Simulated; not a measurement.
# Ba3Bi3Na3, a composed functional: a self-consistent calculation at fixed positions

Program: an electronic-structure code (development build), plane waves with its own PAW datasets. The cell is strained, with displaced atoms. It was generated, and needn't be a real material.

## Input

Lengths are in Å, energies in eV and positions fractional. Keys for the starting density, mixing and convergence are left out.

```yaml
crystal:
  lattice:
    - [4.344366, 7.526376, 0.003056]
    - [-4.365997, 7.538865, 0.006031]
    - [-0.001763, 0.003109, 5.169913]
  atoms:
    - { symbol: Ba, position: [0.416277, 0.591321, 0.998244] }
    - { symbol: Ba, position: [0.58972, 0.994329, 0.024045] }
    - { symbol: Ba, position: [0.006819, 0.415407, 0.014385] }
    - { symbol: Bi, position: [0.012213, 0.997182, 0.004546] }
    - { symbol: Na, position: [0.240747, 0.001684, 0.485299] }
    - { symbol: Na, position: [0.996495, 0.763098, 0.485767] }
    - { symbol: Na, position: [0.762485, 0.230194, 0.486982] }
    - { symbol: Bi, position: [0.66014, 0.67298, 0.507393] }
    - { symbol: Bi, position: [0.347338, 0.329407, 0.500103] }
kpoints:
  mp_grid: { grid: [1, 1, 2], shift: [0, 0, 0] }
magnetization:
  spin_polarized: false
scf:
  occupations: { method: fermi_dirac }
hamiltonian:
  pseudopotentials: { kind: paw }
  xc: { exchange: pbesol, correlation: pbesol, exx: { coeff: 0.309 } }
basis:
  ecutwfc: 420
```

## Result

The hybrid ran on the mesh above. Its free energy and density were then corrected to a 3×3×4 mesh, by adding the change that a PBEsol run showed between the two meshes.

- Free energy: -59028.1470 eV per cell, -6558.6830 eV per atom (its zero depends on the PAW datasets)
- Valence electrons: 102
- k-points at the start of the run: 2
- Spin: not polarised

Electrons near each atom are the smooth valence density's integral over a sphere (radii in Å: Ba 1.40, Bi 1.40, Na 1.40). The spheres may overlap, only waves up to 11 Å⁻¹ are summed, and the values aren't ionic charges.

| Atom | Electrons |
|---|---|
| Ba 1 | 7.32 |
| Ba 2 | 7.32 |
| Ba 3 | 7.31 |
| Bi 4 | 12.96 |
| Na 5 | 8.26 |
| Na 6 | 8.24 |
| Na 7 | 8.25 |
| Bi 8 | 12.96 |
| Bi 9 | 12.96 |

Long-wave Fourier components of the smooth valence density, as the integral over the cell of the density times exp(-iG·r), in electrons:

| h k l | d, Å | Re | Im |
|---|---|---|---|
| 0 1 0 | 7.550 | 5.17 | 0.86 |
| 1 1 0 | 7.533 | 3.98 | -0.13 |
| 1 0 0 | 7.531 | 2.22 | -0.61 |
| 0 0 1 | 5.170 | -16.1 | -3.34 |
| 1 2 0 | 4.356 | 20.5 | -4.40 |
| 1 -1 0 | 4.355 | 20.0 | -3.58 |
| 2 1 0 | 4.345 | 18.4 | 1.52 |
| 0 1 1 | 4.268 | 7.52 | -1.24 |
| 1 1 1 | 4.265 | 9.35 | -1.43 |
| 0 1 -1 | 4.263 | 8.78 | 2.40 |
| 1 0 1 | 4.262 | 10.4 | -2.54 |
| 1 0 -1 | 4.262 | 10.5 | -0.16 |
| 1 1 -1 | 4.260 | 8.13 | -1.36 |
| 0 2 0 | 3.775 | 1.13 | -0.08 |

This state isn't known to be the ground state.
